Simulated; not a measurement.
# Ga2Ag, r2SCAN +U with spin-orbit coupling: a self-consistent calculation at fixed positions

Program: an electronic-structure code (development build), plane waves with its own PAW datasets. The cell is a known structure type with other elements put in, at an estimated volume. It was generated, and needn't be a real material.

## Input

Lengths are in Å, energies in eV and positions fractional. Keys for the starting density, mixing and convergence are left out.

```yaml
crystal:
  lattice:
    - [2.970869, 0.0, 0.0]
    - [0.0, 2.970869, 0.0]
    - [0.0, 0.0, 6.129649]
  atoms:
    - { symbol: Ga, position: [0.5, 0.5, 0.295] }
    - { symbol: Ga, position: [0.5, 0.5, 0.705] }
    - { symbol: Ag, position: [0.0, 0.0, 0.0] }
kpoints:
  mp_grid: { grid: [6, 6, 3], shift: [0.5, 0.5, 0.5] }
magnetization:
  noncollinear: true
  spin_orbit: true
scf:
  occupations: { method: fermi_dirac, width: 0.0539 }
hamiltonian:
  pseudopotentials: { kind: paw_fr }
  xc: r2scan
  hubbard:
    projectors: all-electron-ortho-atomic
    sites: [{ species: Ag, l: d, u_eff: 1.91 }]
basis:
  ecutwfc: 500
```

## Result

- Free energy: -15171.3956 eV per cell, -5057.1319 eV per atom (its zero depends on the PAW datasets)
- Energy extrapolated to zero smearing: -15171.3861 eV per cell
- Valence electrons: 45
- k-points at the start of the run: 12
- Spin: spinor wavefunctions, with every site's spin moment under 0.01 μB

Electrons near each atom are the smooth valence density's integral over a sphere (radii in Å: Ga 1.40, Ag 1.40). The spheres may overlap, only waves up to 11 Å⁻¹ are summed, and the values aren't ionic charges.

| Atom | Electrons |
|---|---|
| Ga 1 | 11.96 |
| Ga 2 | 11.96 |
| Ag 3 | 18.21 |

Eigenvalues of the Hubbard occupation matrices (spin and orbital together):

- Ag 3 4d: 0.96 0.96 0.96 0.96 0.98 0.98 0.99 0.99 0.99 0.99

Long-wave Fourier components of the smooth valence density, as its integral over the cell times exp(-iG·r), in electrons:

| h k l | d, Å | Re | Im |
|---|---|---|---|
| 0 0 1 | 6.130 | 10.5 | 0.00 |
| 0 0 2 | 3.065 | -2.61 | 0.00 |
| 0 1 0 | 2.971 | -5.50 | 0.00 |
| 1 0 0 | 2.971 | -5.50 | 0.00 |
| 0 1 1 | 2.673 | 16.3 | 0.00 |
| 0 1 -1 | 2.673 | 16.3 | 0.00 |
| 1 0 1 | 2.673 | 16.3 | 0.00 |
| 1 0 -1 | 2.673 | 16.3 | 0.00 |
| 0 1 2 | 2.133 | 21.3 | 0.00 |
| 0 1 -2 | 2.133 | 21.3 | 0.00 |
| 1 0 2 | 2.133 | 21.3 | 0.00 |
| 1 0 -2 | 2.133 | 21.3 | 0.00 |
| 1 1 0 | 2.101 | 23.3 | 0.00 |
| 1 -1 0 | 2.101 | 23.3 | 0.00 |

This state isn't known to be the ground state.
